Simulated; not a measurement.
# YPd2Si2, r2SCAN with spin-orbit coupling: a self-consistent calculation at fixed positions

Program: an electronic-structure code (development build), plane waves with its own PAW datasets. The cell matches entry 1539347 of the Crystallography Open Database, at 0.991 times its volume per atom.

## Input

Lengths are in Å, energies in eV and positions fractional. Keys for the starting density, mixing and convergence are left out.

```yaml
crystal:
  lattice:
    - [0.0, 4.112653, 0.0]
    - [4.112653, 0.0, 0.0]
    - [2.056326, 2.056326, -4.90627]
  atoms:
    - { symbol: "Y", position: [0.0, 0.0, 0.0] }
    - { symbol: Pd, position: [0.75, 0.25, 0.5] }
    - { symbol: Pd, position: [0.25, 0.75, 0.5] }
    - { symbol: Si, position: [0.375, 0.375, 0.25] }
    - { symbol: Si, position: [0.625, 0.625, 0.75] }
kpoints:
  mp_grid: { grid: [5, 5, 4], shift: [0.5, 0.5, 0.0] }
magnetization:
  noncollinear: true
  spin_orbit: true
scf:
  occupations: { method: fermi_dirac }
hamiltonian:
  pseudopotentials: { kind: paw_fr }
  xc: r2scan
basis:
  ecutwfc: 500
```

## Result

- Free energy: -19094.5521 eV per cell, -3818.9104 eV per atom (its zero depends on the PAW datasets)
- Energy extrapolated to zero smearing: -19094.5079 eV per cell
- Valence electrons: 55
- k-points at the start of the run: 33
- Spin: spinor wavefunctions, with every site's spin moment under 0.01 μB

Electrons near each atom are the smooth valence density's integral over a sphere (radii in Å: Y 1.40, Pd 1.40, Si 1.40). The spheres may overlap, only waves up to 11 Å⁻¹ are summed, and the values aren't ionic charges.

| Atom | Electrons |
|---|---|
| Y 1 | 8.81 |
| Pd 2 | 17.72 |
| Pd 3 | 17.72 |
| Si 4 | 3.82 |
| Si 5 | 3.82 |

Long-wave Fourier components of the smooth valence density, as its integral over the cell times exp(-iG·r), in electrons:

| h k l | d, Å | Re | Im |
|---|---|---|---|
| 0 0 1 | 4.906 | -22.3 | 0.00 |
| 0 1 0 | 3.793 | 4.00 | 0.00 |
| 0 1 1 | 3.793 | 4.00 | 0.00 |
| 1 0 0 | 3.793 | 4.00 | 0.00 |
| 1 0 1 | 3.793 | 4.00 | 0.00 |
| 1 1 1 | 2.908 | -15.8 | 0.00 |
| 1 -1 0 | 2.908 | -15.8 | 0.00 |
| 0 1 2 | 2.560 | 5.08 | 0.00 |
| 0 1 -1 | 2.560 | 5.07 | 0.00 |
| 1 0 2 | 2.560 | 5.08 | 0.00 |
| 1 0 -1 | 2.560 | 5.07 | 0.00 |
| 1 1 0 | 2.502 | 23.8 | 0.00 |
| 1 -1 1 | 2.502 | 23.8 | 0.00 |
| 1 -1 -1 | 2.502 | 23.8 | 0.00 |

This state isn't known to be the ground state.
